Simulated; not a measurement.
# Rh3EuB, r2SCAN +U: a self-consistent calculation at fixed positions

Program: an electronic-structure code (development build), plane waves with its own PAW datasets. The cell matches entry 1511116 of the Crystallography Open Database, at 0.978 times its volume per atom.

## Input

Lengths are in Å, energies in eV and positions fractional. Keys for the starting density, mixing and convergence are left out.

```yaml
crystal:
  lattice:
    - [4.15767894, 0.0, 0.0]
    - [0.0, 4.15767894, 0.0]
    - [0.0, 0.0, 4.15767894]
  atoms:
    - { symbol: Rh, position: [0.0, 0.5, 0.5], spin: -1.0 }
    - { symbol: Rh, position: [0.5, 0.0, 0.5], spin: -1.0 }
    - { symbol: Rh, position: [0.5, 0.5, 0.0], spin: -1.0 }
    - { symbol: Eu, position: [0.0, 0.0, 0.0], spin: 7.0 }
    - { symbol: B, position: [0.5, 0.5, 0.5], spin: 0.0 }
kpoints:
  mp_grid: { grid: [4, 4, 4], shift: [0.5, 0.5, 0.5] }
magnetization:
  spin_polarized: true
scf:
  occupations: { method: fermi_dirac }
hamiltonian:
  pseudopotentials: { kind: paw }
  xc: r2scan
  hubbard:
    projectors: all-electron-ortho-atomic
    sites:
      - { species: Eu, l: f, u: 6.35, j: 0.79 }
      - { species: Rh, l: d, u: 3.26, j: 0.9 }
basis:
  ecutwfc: 500
```

## Result

- Free energy: -28179.7878 eV per cell, -5635.9576 eV per atom (its zero depends on the PAW datasets)
- Energy extrapolated to zero smearing: -28179.7619 eV per cell
- Valence electrons: 71
- k-points at the start of the run: 32 (the crystal's symmetry wasn't imposed)
- Spin: collinear
- Total spin moment of the cell: about 5.3 μB

Electrons near each atom are the smooth valence density's integral over a sphere (radii in Å: Rh 1.40, Eu 1.40, B 1.15). The spheres may overlap, only waves up to 11 Å⁻¹ are summed, and the values aren't ionic charges. The spin moments are the program's own, from other spheres that don't overlap.

| Atom | Electrons | Spin moment, μB |
|---|---|---|
| Rh 1 | 16.62 | -0.36 |
| Rh 2 | 16.62 | -0.36 |
| Rh 3 | 16.62 | -0.36 |
| Eu 4 | 14.77 | 6.15 |
| B 5 | 3.43 | 0.05 |

Long-wave Fourier components of the smooth valence density, as its integral over the cell times exp(-iG·r), in electrons:

| h k l | d, Å | Re | Im |
|---|---|---|---|
| 0 0 1 | 4.158 | -3.10 | 0.00 |
| 0 1 0 | 4.158 | -3.10 | 0.00 |
| 1 0 0 | 4.158 | -3.10 | 0.00 |
| 1 1 1 | 2.400 | 32.4 | 0.00 |
| 1 1 -1 | 2.400 | 32.4 | 0.00 |
| 1 -1 1 | 2.400 | 32.4 | 0.00 |
| 1 -1 -1 | 2.400 | 32.4 | 0.00 |
| 0 0 2 | 2.079 | 27.9 | 0.00 |
| 0 2 0 | 2.079 | 27.9 | 0.00 |
| 2 0 0 | 2.079 | 28.0 | 0.00 |
| 0 1 2 | 1.859 | -1.12 | 0.00 |
| 0 1 -2 | 1.859 | -1.12 | 0.00 |
| 0 2 1 | 1.859 | -1.12 | 0.00 |
| 0 2 -1 | 1.859 | -1.12 | 0.00 |

This state isn't known to be the ground state.
